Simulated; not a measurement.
# S8Cu2Rb2Si4, r2SCAN: a self-consistent calculation at fixed positions

Program: an electronic-structure code (development build), plane waves with its own PAW datasets. The cell is a known structure type with other elements put in, then strained and with its atoms displaced. It was generated, and needn't be a real material.

## Input

Lengths are in Å, energies in eV and positions fractional. Keys for the starting density, mixing and convergence are left out.

```yaml
crystal:
  lattice:
    - [3.882269, -0.047936, 0.039236]
    - [2.022318, -6.545882, 0.09403]
    - [-0.134662, 0.150799, -13.419082]
  atoms:
    - { symbol: S, position: [0.447459, 0.111991, 0.763908] }
    - { symbol: S, position: [0.61037, 0.880173, 0.248835] }
    - { symbol: S, position: [0.99336, 0.01307, 0.998751] }
    - { symbol: S, position: [0.994593, 0.967777, 0.500516] }
    - { symbol: S, position: [0.252939, 0.443809, 0.372816] }
    - { symbol: S, position: [0.758521, 0.520139, 0.895893] }
    - { symbol: S, position: [0.728183, 0.521514, 0.609365] }
    - { symbol: S, position: [0.211106, 0.488645, 0.118356] }
    - { symbol: Cu, position: [0.896738, 0.290604, 0.742572] }
    - { symbol: Cu, position: [0.173719, 0.674716, 0.238718] }
    - { symbol: Rb, position: [0.115842, 0.774704, 0.756146] }
    - { symbol: Rb, position: [0.915201, 0.228419, 0.250325] }
    - { symbol: Si, position: [0.350458, 0.266967, 0.941267] }
    - { symbol: Si, position: [0.583055, 0.747456, 0.451692] }
    - { symbol: Si, position: [0.579728, 0.748366, 0.066247] }
    - { symbol: Si, position: [0.344925, 0.269654, 0.554279] }
kpoints:
  mp_grid: { grid: [5, 3, 2], shift: [0.0, 0.0, 0.0] }
magnetization:
  spin_polarized: false
scf:
  occupations: { method: gaussian, width: 0.0131 }
  lower_state_search: "off"
hamiltonian:
  pseudopotentials: { kind: paw }
  xc: r2scan
basis:
  ecutwfc: 500
```

## Result

- Free energy: -29624.0976 eV per cell, -1851.5061 eV per atom (its zero depends on the PAW datasets)
- Energy extrapolated to zero smearing: -29624.0970 eV per cell
- Valence electrons: 120
- k-points at the start of the run: 16
- Spin: not polarised

Electrons near each atom are the smooth valence density's integral over a sphere (radii in Å: S 1.32, Cu 1.40, Rb 1.40, Si 1.40). The spheres may overlap, only waves up to 11 Å⁻¹ are summed, and the values aren't ionic charges.

| Atom | Electrons |
|---|---|
| S 1 | 5.44 |
| S 2 | 5.35 |
| S 3 | 5.16 |
| S 4 | 5.21 |
| S 5 | 5.26 |
| S 6 | 5.25 |
| S 7 | 5.29 |
| S 8 | 5.49 |
| Cu 9 | 18.70 |
| Cu 10 | 19.01 |
| Rb 11 | 7.55 |
| Rb 12 | 7.58 |
| Si 13 | 2.78 |
| Si 14 | 2.75 |
| Si 15 | 2.75 |
| Si 16 | 2.70 |

Long-wave Fourier components of the smooth valence density, as its integral over the cell times exp(-iG·r), in electrons:

| h k l | d, Å | Re | Im |
|---|---|---|---|
| 0 0 1 | 13.415 | 1.47 | -0.87 |
| 0 0 2 | 6.707 | -38.7 | -3.08 |
| 0 1 0 | 6.519 | -13.4 | -1.42 |
| 0 1 -1 | 5.915 | -26.8 | -2.92 |
| 0 1 1 | 5.813 | 26.2 | 5.69 |
| 0 1 -2 | 4.728 | 7.06 | -0.36 |
| 0 1 2 | 4.624 | 11.8 | 4.34 |
| 0 0 3 | 4.471 | -2.86 | 1.47 |
| 1 1 0 | 3.745 | 16.0 | -1.68 |
| 0 1 -3 | 3.726 | 19.2 | -2.65 |
| 1 0 0 | 3.695 | 25.4 | -4.84 |
| 0 1 3 | 3.650 | -20.1 | -11.7 |
| 1 1 -1 | 3.631 | -25.7 | 2.09 |
| 1 1 1 | 3.583 | 25.4 | -0.10 |

This state isn't known to be the ground state.
